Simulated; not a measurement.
# Pb4Ni6S4, a composed functional: a self-consistent calculation at fixed positions

Program: an electronic-structure code (development build), plane waves with its own PAW datasets. The cell is a crystal's, with a point defect. It was generated, and needn't be a real material.

## Input

Lengths are in Å, energies in eV and positions fractional. Keys for the starting density, mixing and convergence are left out.

```yaml
crystal:
  lattice:
    - [-0.092368, -6.361982, -4.599891]
    - [-0.088578, 3.130719, -4.528788]
    - [5.377419, 0.002188, 0.110033]
  atoms:
    - { symbol: Pb, position: [0.995814, 0.991942, 0.058836] }
    - { symbol: Pb, position: [0.522052, 0.529343, 0.489371] }
    - { symbol: Pb, position: [0.990959, 0.537275, 0.485208] }
    - { symbol: Pb, position: [0.504913, 0.01324, 0.037384] }
    - { symbol: Ni, position: [0.013386, 0.985116, 0.514101] }
    - { symbol: Ni, position: [0.505544, 0.525718, 0.009853] }
    - { symbol: Ni, position: [0.256918, 0.718875, 0.79] }
    - { symbol: S, position: [0.731628, 0.248151, 0.232237] }
    - { symbol: Ni, position: [0.269153, 0.236782, 0.762111] }
    - { symbol: Ni, position: [0.798399, 0.739656, 0.240836] }
    - { symbol: S, position: [0.204823, 0.503243, 0.078732] }
    - { symbol: Ni, position: [0.709399, 0.02184, 0.639098] }
    - { symbol: S, position: [0.281382, 0.02618, 0.449888] }
    - { symbol: S, position: [0.814163, 0.505858, 0.911337] }
kpoints:
  mp_grid: { grid: [3, 3, 4], shift: [0.5, 0.5, 0.0] }
magnetization:
  spin_polarized: false
scf:
  occupations: { method: fermi_dirac, width: 0.0286 }
  lower_state_search: "off"
hamiltonian:
  pseudopotentials: { kind: paw }
  xc: { exchange: r2scan, correlation: pbe }
total_charge: 2
basis:
  ecutwfc: 500
```

## Result

- Free energy: -86391.3156 eV per cell, -6170.8083 eV per atom (its zero depends on the PAW datasets)
- Energy extrapolated to zero smearing: -86391.3035 eV per cell
- Valence electrons: 186
- k-points at the start of the run: 19
- Spin: not polarised

Electrons near each atom are the smooth valence density's integral over a sphere (radii in Å: Pb 1.40, Ni 1.38, S 1.32). The spheres may overlap, only waves up to 11 Å⁻¹ are summed, and the values aren't ionic charges.

| Atom | Electrons |
|---|---|
| Pb 1 | 12.07 |
| Pb 2 | 11.95 |
| Pb 3 | 12.12 |
| Pb 4 | 12.07 |
| Ni 5 | 17.87 |
| Ni 6 | 17.63 |
| Ni 7 | 17.81 |
| S 8 | 5.50 |
| Ni 9 | 17.91 |
| Ni 10 | 18.14 |
| S 11 | 5.52 |
| Ni 12 | 17.21 |
| S 13 | 5.58 |
| S 14 | 5.40 |

Long-wave Fourier components of the smooth valence density, as its integral over the cell times exp(-iG·r), in electrons:

| h k l | d, Å | Re | Im |
|---|---|---|---|
| 1 0 0 | 7.847 | 0.02 | 0.91 |
| 0 1 0 | 5.502 | 9.25 | 17.3 |
| 0 0 1 | 5.374 | -1.14 | 14.6 |
| 1 1 0 | 4.549 | 13.3 | 16.8 |
| 1 0 -1 | 4.483 | -59.6 | -1.06 |
| 1 -1 0 | 4.462 | 33.4 | 0.93 |
| 1 0 1 | 4.386 | 7.21 | -18.0 |
| 2 0 0 | 3.924 | -0.91 | 2.40 |
| 0 1 -1 | 3.908 | -27.8 | -5.70 |
| 0 1 1 | 3.784 | -0.28 | 9.57 |
| 1 1 -1 | 3.543 | 9.55 | -14.1 |
| 1 -1 1 | 3.455 | -15.0 | -14.1 |
| 1 -1 -1 | 3.412 | 13.4 | 15.4 |
| 1 1 1 | 3.405 | -5.49 | 3.01 |

This state isn't known to be the ground state.
